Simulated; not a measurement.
# TiPd3, PBE: a self-consistent calculation at fixed positions

Program: an electronic-structure code (development build), plane waves with its own PAW datasets. The cell is a known structure type with other elements put in, at an estimated volume. It was generated, and needn't be a real material.

## Input

Lengths are in Å, energies in eV and positions fractional. Keys for the starting density, mixing and convergence are left out.

```yaml
crystal:
  lattice:
    - [3.889068, 0.0, 0.0]
    - [0.0, 3.889068, 0.0]
    - [0.0, 0.0, 3.889068]
  atoms:
    - { symbol: Ti, position: [0.0, 0.0, 0.0] }
    - { symbol: Pd, position: [0.0, 0.5, 0.5] }
    - { symbol: Pd, position: [0.5, 0.0, 0.5] }
    - { symbol: Pd, position: [0.5, 0.5, 0.0] }
kpoints:
  mp_grid: { grid: [5, 5, 5], shift: [0.0, 0.0, 0.0] }
magnetization:
  spin_polarized: false
scf:
  occupations: { method: fermi_dirac }
  lower_state_search: "off"
hamiltonian:
  pseudopotentials: { kind: paw }
  xc: pbe
basis:
  ecutwfc: 420
```

## Result

- Free energy: -23420.7777 eV per cell, -5855.1944 eV per atom (its zero depends on the PAW datasets)
- Energy extrapolated to zero smearing: -23420.7527 eV per cell
- Valence electrons: 66
- k-points at the start of the run: 10
- Spin: not polarised

Electrons near each atom are the smooth valence density's integral over a sphere (radii in Å: Ti 1.40, Pd 1.40). The spheres may overlap, only waves up to 11 Å⁻¹ are summed, and the values aren't ionic charges.

| Atom | Electrons |
|---|---|
| Ti 1 | 10.91 |
| Pd 2 | 17.48 |
| Pd 3 | 17.48 |
| Pd 4 | 17.48 |

Long-wave Fourier components of the smooth valence density, as its integral over the cell times exp(-iG·r), in electrons:

| h k l | d, Å | Re | Im |
|---|---|---|---|
| 0 0 1 | 3.889 | -5.14 | 0.00 |
| 0 1 0 | 3.889 | -5.14 | 0.00 |
| 1 0 0 | 3.889 | -5.14 | 0.00 |
| 0 1 1 | 2.750 | -4.09 | 0.00 |
| 0 1 -1 | 2.750 | -4.09 | 0.00 |
| 1 0 1 | 2.750 | -4.09 | 0.00 |
| 1 0 -1 | 2.750 | -4.09 | 0.00 |
| 1 1 0 | 2.750 | -4.09 | 0.00 |
| 1 -1 0 | 2.750 | -4.09 | 0.00 |
| 1 1 1 | 2.245 | 31.4 | 0.00 |
| 1 1 -1 | 2.245 | 31.4 | 0.00 |
| 1 -1 1 | 2.245 | 31.4 | 0.00 |
| 1 -1 -1 | 2.245 | 31.4 | 0.00 |
| 0 0 2 | 1.944 | 25.8 | 0.00 |

This state isn't known to be the ground state.
